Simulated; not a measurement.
# B8Nd6, RPBE: a self-consistent calculation at fixed positions

Program: an electronic-structure code (development build), plane waves with its own PAW datasets. The cell is a known structure type with other elements put in, at an estimated volume. It was generated, and needn't be a real material.

## Input

Lengths are in Å, energies in eV and positions fractional. Keys for the starting density, mixing and convergence are left out.

```yaml
crystal:
  lattice:
    - [-3.815282, 3.815282, 3.815282]
    - [3.815282, -3.815282, 3.815282]
    - [3.815282, 3.815282, -3.815282]
  atoms:
    - { symbol: B, position: [0.166, 0.166, 0.166] }
    - { symbol: B, position: [0.834, 0.5, 0.0] }
    - { symbol: B, position: [0.5, 0.0, 0.334] }
    - { symbol: B, position: [0.0, 0.834, 0.5] }
    - { symbol: B, position: [0.334, 0.5, 0.0] }
    - { symbol: B, position: [0.666, 0.666, 0.666] }
    - { symbol: B, position: [0.0, 0.334, 0.5] }
    - { symbol: B, position: [0.5, 0.0, 0.834] }
    - { symbol: Nd, position: [0.25, 0.625, 0.375] }
    - { symbol: Nd, position: [0.375, 0.25, 0.625] }
    - { symbol: Nd, position: [0.75, 0.875, 0.125] }
    - { symbol: Nd, position: [0.125, 0.75, 0.875] }
    - { symbol: Nd, position: [0.625, 0.375, 0.25] }
    - { symbol: Nd, position: [0.875, 0.125, 0.75] }
kpoints:
  mp_grid: { grid: [4, 4, 4], shift: [0.5, 0.5, 0.5] }
magnetization:
  spin_polarized: false
scf:
  occupations: { method: gaussian, width: 0.0508 }
  lower_state_search: "off"
hamiltonian:
  pseudopotentials: { kind: paw }
  xc: rpbe
basis:
  ecutwfc: 420
```

## Result

- Free energy: -45287.0344 eV per cell, -3234.7882 eV per atom (its zero depends on the PAW datasets)
- Energy extrapolated to zero smearing: -45286.9697 eV per cell
- Valence electrons: 108
- k-points at the start of the run: 6
- Spin: not polarised

Electrons near each atom are the smooth valence density's integral over a sphere (radii in Å: B 1.15, Nd 1.40). The spheres may overlap, only waves up to 11 Å⁻¹ are summed, and the values aren't ionic charges.

| Atom | Electrons |
|---|---|
| B 1 | 2.55 |
| B 2 | 2.55 |
| B 3 | 2.55 |
| B 4 | 2.55 |
| B 5 | 2.55 |
| B 6 | 2.55 |
| B 7 | 2.55 |
| B 8 | 2.55 |
| Nd 9 | 11.73 |
| Nd 10 | 11.73 |
| Nd 11 | 11.73 |
| Nd 12 | 11.73 |
| Nd 13 | 11.73 |
| Nd 14 | 11.73 |

Long-wave Fourier components of the smooth valence density, as its integral over the cell times exp(-iG·r), in electrons:

| h k l | d, Å | Re | Im |
|---|---|---|---|
| 1 0 -2 | 3.115 | -9.26 | -16.9 |
| 1 -2 0 | 3.115 | 9.26 | 16.9 |
| 2 -1 0 | 3.115 | -9.26 | 16.9 |
| 2 -1 -1 | 3.115 | -9.26 | 16.9 |
| 0 1 1 | 3.115 | 9.26 | 16.9 |
| 0 1 -2 | 3.115 | 9.26 | 16.9 |
| 0 2 -1 | 3.115 | -9.26 | 16.9 |
| 1 0 1 | 3.115 | 9.26 | 16.9 |
| 1 1 0 | 3.115 | 9.26 | 16.9 |
| 1 1 -2 | 3.115 | -9.26 | -16.9 |
| 1 -2 1 | 3.115 | -9.26 | -16.9 |
| 2 0 -1 | 3.115 | 9.26 | -16.9 |
| 2 0 -2 | 2.698 | -8.79 | 0.00 |
| 2 -2 0 | 2.698 | -8.79 | 0.00 |

This state isn't known to be the ground state.
